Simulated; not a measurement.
# Pt4Sr2Cd8, r2SCAN: a self-consistent calculation at fixed positions

Program: an electronic-structure code (development build), plane waves with its own PAW datasets. The cell is strained, with displaced atoms. It was generated, and needn't be a real material.

## Input

Lengths are in Å, energies in eV and positions fractional. Keys for the starting density, mixing and convergence are left out.

```yaml
crystal:
  lattice:
    - [8.367557, 0.151925, -0.036848]
    - [0.151925, 8.472747, 0.08177]
    - [-0.020053, 0.044501, 4.581485]
  atoms:
    - { symbol: Pt, position: [0.291684, 0.233492, 0.9797] }
    - { symbol: Pt, position: [0.214738, 0.793385, 0.499484] }
    - { symbol: Pt, position: [0.755349, 0.744727, 0.99812] }
    - { symbol: Pt, position: [0.789166, 0.233643, 0.526104] }
    - { symbol: Sr, position: [0.999203, 0.973633, 0.045975] }
    - { symbol: Sr, position: [0.514018, 0.501309, 0.548339] }
    - { symbol: Cd, position: [0.844733, 0.43394, 0.99065] }
    - { symbol: Cd, position: [0.081262, 0.338616, 0.472795] }
    - { symbol: Cd, position: [0.136579, 0.594728, 0.95162] }
    - { symbol: Cd, position: [0.91358, 0.622416, 0.494266] }
    - { symbol: Cd, position: [0.328986, 0.118555, 0.541572] }
    - { symbol: Cd, position: [0.577411, 0.17552, 0.013069] }
    - { symbol: Cd, position: [0.650128, 0.894819, 0.548276] }
    - { symbol: Cd, position: [0.389582, 0.837999, 0.007817] }
kpoints:
  mp_grid: { grid: [2, 2, 4], shift: [0.0, 0.0, 0.0] }
magnetization:
  spin_polarized: false
scf:
  occupations: { method: fermi_dirac }
  lower_state_search: "off"
hamiltonian:
  pseudopotentials: { kind: paw }
  xc: r2scan
basis:
  ecutwfc: 500
```

## Result

- Free energy: -123406.7962 eV per cell, -8814.7712 eV per atom (its zero depends on the PAW datasets)
- Energy extrapolated to zero smearing: -123406.6938 eV per cell
- Valence electrons: 252
- k-points at the start of the run: 12
- Spin: not polarised

Electrons near each atom are the smooth valence density's integral over a sphere (radii in Å: Pt 1.40, Sr 1.40, Cd 1.40). The spheres may overlap, only waves up to 11 Å⁻¹ are summed, and the values aren't ionic charges.

| Atom | Electrons |
|---|---|
| Pt 1 | 17.25 |
| Pt 2 | 16.97 |
| Pt 3 | 17.05 |
| Pt 4 | 16.93 |
| Sr 5 | 8.03 |
| Sr 6 | 7.96 |
| Cd 7 | 18.85 |
| Cd 8 | 18.84 |
| Cd 9 | 18.77 |
| Cd 10 | 18.88 |
| Cd 11 | 19.12 |
| Cd 12 | 18.87 |
| Cd 13 | 18.78 |
| Cd 14 | 18.75 |

Long-wave Fourier components of the smooth valence density, as its integral over the cell times exp(-iG·r), in electrons:

| h k l | d, Å | Re | Im |
|---|---|---|---|
| 0 1 0 | 8.467 | -1.82 | -0.85 |
| 1 0 0 | 8.363 | 8.37 | -1.40 |
| 1 1 0 | 6.061 | -54.2 | -5.05 |
| 1 -1 0 | 5.845 | -46.9 | -19.0 |
| 0 0 1 | 4.581 | 0.85 | 14.0 |
| 0 2 0 | 4.234 | -42.2 | -1.10 |
| 2 0 0 | 4.182 | -32.4 | 7.67 |
| 0 1 1 | 4.062 | -8.15 | 5.76 |
| 1 0 -1 | 4.033 | -16.7 | 5.60 |
| 1 0 1 | 4.002 | -15.1 | -5.75 |
| 0 1 -1 | 3.996 | -6.79 | 6.49 |
| 1 2 0 | 3.834 | 2.73 | 6.68 |
| 2 1 0 | 3.804 | -7.51 | -6.39 |
| 1 -2 0 | 3.723 | 20.6 | 9.89 |

This state isn't known to be the ground state.
